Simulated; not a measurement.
# Sn2Mn6C2, PBEsol: a self-consistent calculation at fixed positions

Program: an electronic-structure code (development build), plane waves with its own PAW datasets. The cell is disordered. It was generated, and needn't be a real material.

## Input

Lengths are in Å, energies in eV and positions fractional. Keys for the starting density, mixing and convergence are left out.

```yaml
crystal:
  lattice:
    - [5.637454, 0.040822, -0.428869]
    - [-0.139569, 4.063785, -0.9078]
    - [0.73731, 0.149175, 5.745539]
  atoms:
    - { symbol: Sn, position: [0.48007, 0.185751, 0.179345] }
    - { symbol: Sn, position: [0.180674, 0.742828, 0.1943] }
    - { symbol: Mn, position: [0.916633, 0.916202, 0.865993] }
    - { symbol: Mn, position: [0.702572, 0.555085, 0.529149] }
    - { symbol: Mn, position: [0.156559, 0.399329, 0.80877] }
    - { symbol: Mn, position: [0.554838, 0.615594, 0.948507] }
    - { symbol: C, position: [0.156852, 0.774557, 0.566935] }
    - { symbol: C, position: [0.291281, 0.944043, 0.883563] }
    - { symbol: Mn, position: [0.474252, 0.059146, 0.580095] }
    - { symbol: Mn, position: [0.077705, 0.287826, 0.388547] }
kpoints:
  mp_grid: { grid: [3, 5, 3], shift: [0.5, 0.5, 0.0] }
magnetization:
  spin_polarized: false
scf:
  occupations: { method: gaussian, width: 0.1886 }
  lower_state_search: "off"
hamiltonian:
  pseudopotentials: { kind: paw }
  xc: pbesol
basis:
  ecutwfc: 420
```

## Result

- Free energy: -35591.9001 eV per cell, -3559.1900 eV per atom (its zero depends on the PAW datasets)
- Energy extrapolated to zero smearing: -35591.7574 eV per cell
- Valence electrons: 126
- k-points at the start of the run: 23
- Spin: not polarised

Electrons near each atom are the smooth valence density's integral over a sphere (radii in Å: Sn 1.40, Mn 1.40, C 1.06). The spheres may overlap, only waves up to 11 Å⁻¹ are summed, and the values aren't ionic charges.

| Atom | Electrons |
|---|---|
| Sn 1 | 12.94 |
| Sn 2 | 13.12 |
| Mn 3 | 14.74 |
| Mn 4 | 14.53 |
| Mn 5 | 14.94 |
| Mn 6 | 14.97 |
| C 7 | 3.66 |
| C 8 | 3.85 |
| Mn 9 | 14.88 |
| Mn 10 | 14.99 |

Long-wave Fourier components of the smooth valence density, as the integral over the cell of the density times exp(-iG·r), in electrons:

| h k l | d, Å | Re | Im |
|---|---|---|---|
| 0 0 1 | 5.676 | -0.22 | 9.06 |
| 1 0 0 | 5.646 | -4.60 | -13.8 |
| 1 0 1 | 4.109 | -8.71 | -2.27 |
| 0 1 0 | 4.086 | -4.68 | -0.43 |
| 1 0 -1 | 3.905 | 7.49 | -6.74 |
| 0 1 -1 | 3.673 | 8.49 | 15.1 |
| 1 1 0 | 3.311 | -12.4 | -3.01 |
| 1 -1 0 | 3.310 | 7.76 | -4.20 |
| 1 -1 1 | 3.126 | 4.62 | 22.6 |
| 0 1 1 | 3.046 | -5.28 | 13.6 |
| 1 1 -1 | 3.034 | 18.7 | 21.0 |
| 0 0 2 | 2.838 | 6.74 | 10.1 |
| 2 0 0 | 2.823 | 15.6 | -22.5 |
| 1 1 1 | 2.712 | 16.6 | 7.81 |

This state isn't known to be the ground state. Spin polarisation was switched off, and a magnetic state may lie much lower.
